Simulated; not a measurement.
# TbMg2Co3, a composed functional +U: a self-consistent calculation at fixed positions

Program: an electronic-structure code (development build), plane waves with its own PAW datasets. The cell is a known structure type with other elements put in, at an estimated volume. It was generated, and needn't be a real material.

## Input

Lengths are in Å, energies in eV and positions fractional. Keys for the starting density, mixing and convergence are left out.

```yaml
crystal:
  lattice:
    - [5.53596289, 0.0, 0.0]
    - [-2.76798195, 4.79428925, 0.0]
    - [0.0, 0.0, 3.30096075]
  atoms:
    - { symbol: Tb, position: [0.0, 0.0, 0.0] }
    - { symbol: Mg, position: [0.3333, 0.6667, 0.0] }
    - { symbol: Mg, position: [0.6666, 0.3333, 0.0] }
    - { symbol: Co, position: [0.5, 0.0, 0.5] }
    - { symbol: Co, position: [0.5, 0.5, 0.5] }
    - { symbol: Co, position: [0.0, 0.5, 0.5] }
kpoints:
  mp_grid: { grid: [4, 4, 5], shift: [0.0, 0.0, 0.0] }
magnetization:
  spin_polarized: false
scf:
  occupations: { method: tetrahedron }
hamiltonian:
  pseudopotentials: { kind: paw }
  xc:
    exchange: { pbe: { weight: 1.0, kappa: 0.785, mu: 0.2772 } }
    correlation: pbe
  hubbard:
    projectors: atomic
    sites:
      - { species: Co, l: d, u_eff: 6.55 }
      - { species: Tb, l: f, u_eff: 7.49 }
basis:
  ecutwfc: 420
```

## Result

- Free energy: -29293.2224 eV per cell, -4882.2037 eV per atom (its zero depends on the PAW datasets)
- Valence electrons: 90
- k-points at the start of the run: 42 (the crystal's symmetry wasn't imposed)
- Spin: not polarised

Electrons near each atom are the smooth valence density's integral over a sphere (radii in Å: Tb 1.40, Mg 1.40, Co 1.39). The spheres may overlap, only waves up to 11 Å⁻¹ are summed, and the values aren't ionic charges.

| Atom | Electrons |
|---|---|
| Tb 1 | 16.69 |
| Mg 2 | 9.89 |
| Mg 3 | 9.89 |
| Co 4 | 16.91 |
| Co 5 | 16.91 |
| Co 6 | 16.91 |

Eigenvalues of the Hubbard occupation matrices (for one spin):

- Tb 1 4f: 0.00 0.00 0.01 1.00 1.00 1.00 1.00
- Co 4 3d: 0.73 0.82 0.92 0.92 0.96
- Co 5 3d: 0.73 0.82 0.92 0.92 0.96
- Co 6 3d: 0.73 0.82 0.92 0.92 0.96

Long-wave Fourier components of the smooth valence density, as its integral over the cell times exp(-iG·r), in electrons:

| h k l | d, Å | Re | Im |
|---|---|---|---|
| 0 1 0 | 4.794 | -8.60 | 0.00 |
| 1 -1 0 | 4.794 | -8.60 | 0.00 |
| 1 0 0 | 4.794 | -8.60 | 0.00 |
| 0 0 1 | 3.301 | -12.9 | 0.00 |
| 1 -2 0 | 2.768 | 12.2 | 0.00 |
| 1 1 0 | 2.768 | 12.2 | 0.00 |
| 2 -1 0 | 2.768 | 12.2 | 0.01 |
| 0 1 1 | 2.719 | 15.8 | 0.00 |
| 0 1 -1 | 2.719 | 15.8 | 0.00 |
| 1 -1 1 | 2.719 | 15.8 | 0.00 |
| 1 -1 -1 | 2.719 | 15.8 | 0.00 |
| 1 0 1 | 2.719 | 15.8 | 0.00 |
| 1 0 -1 | 2.719 | 15.8 | 0.00 |
| 0 2 0 | 2.397 | 36.3 | 0.00 |

This state isn't known to be the ground state.
